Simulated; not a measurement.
# Bi2F2Br2, PBE: a self-consistent calculation at fixed positions

Program: an electronic-structure code (development build), plane waves with its own PAW datasets. The cell is a known structure type with other elements put in, at an estimated volume. It was generated, and needn't be a real material.

## Input

Lengths are in Å, energies in eV and positions fractional. Keys for the starting density, mixing and convergence are left out.

```yaml
crystal:
  lattice:
    - [4.239019, 0.0, 0.0]
    - [0.0, 4.239019, 0.0]
    - [0.0, 0.0, 7.697166]
  atoms:
    - { symbol: Bi, position: [0.0, 0.5, 0.195] }
    - { symbol: Bi, position: [0.5, 0.0, 0.805] }
    - { symbol: F, position: [0.0, 0.0, 0.0] }
    - { symbol: F, position: [0.5, 0.5, 0.0] }
    - { symbol: Br, position: [0.0, 0.5, 0.65] }
    - { symbol: Br, position: [0.5, 0.0, 0.35] }
kpoints:
  mp_grid: { grid: [4, 4, 3], shift: [0.5, 0.5, 0.5] }
magnetization:
  spin_polarized: false
scf:
  occupations: { method: fermi_dirac, width: 0.0471 }
  lower_state_search: "off"
hamiltonian:
  pseudopotentials: { kind: paw }
  xc: pbe
basis:
  ecutwfc: 420
```

## Result

- Free energy: -31976.7755 eV per cell, -5329.4626 eV per atom (its zero depends on the PAW datasets)
- Energy extrapolated to zero smearing: -31976.7583 eV per cell
- Valence electrons: 58
- k-points at the start of the run: 6
- Spin: not polarised

Electrons near each atom are the smooth valence density's integral over a sphere (radii in Å: Bi 1.40, F 0.96, Br 1.40). The spheres may overlap, only waves up to 11 Å⁻¹ are summed, and the values aren't ionic charges.

| Atom | Electrons |
|---|---|
| Bi 1 | 12.47 |
| Bi 2 | 12.47 |
| F 3 | 6.63 |
| F 4 | 6.63 |
| Br 5 | 6.01 |
| Br 6 | 6.01 |

Long-wave Fourier components of the smooth valence density, as its integral over the cell times exp(-iG·r), in electrons:

| h k l | d, Å | Re | Im |
|---|---|---|---|
| 0 0 1 | 7.697 | 15.3 | 0.00 |
| 0 0 2 | 3.849 | -5.36 | 0.00 |
| 0 1 1 | 3.713 | 0.00 | 11.4 |
| 0 1 -1 | 3.713 | 0.00 | -11.4 |
| 1 0 1 | 3.713 | 0.00 | -11.4 |
| 1 0 -1 | 3.713 | 0.00 | 11.4 |
| 1 1 0 | 2.997 | -10.4 | 0.00 |
| 1 -1 0 | 2.997 | -10.4 | 0.00 |
| 0 1 2 | 2.849 | 0.00 | 14.2 |
| 0 1 -2 | 2.849 | 0.00 | -14.2 |
| 1 0 2 | 2.849 | 0.00 | -14.2 |
| 1 0 -2 | 2.849 | 0.00 | 14.2 |
| 1 1 1 | 2.793 | 8.49 | 0.00 |
| 1 1 -1 | 2.793 | 8.49 | 0.00 |

This state isn't known to be the ground state.
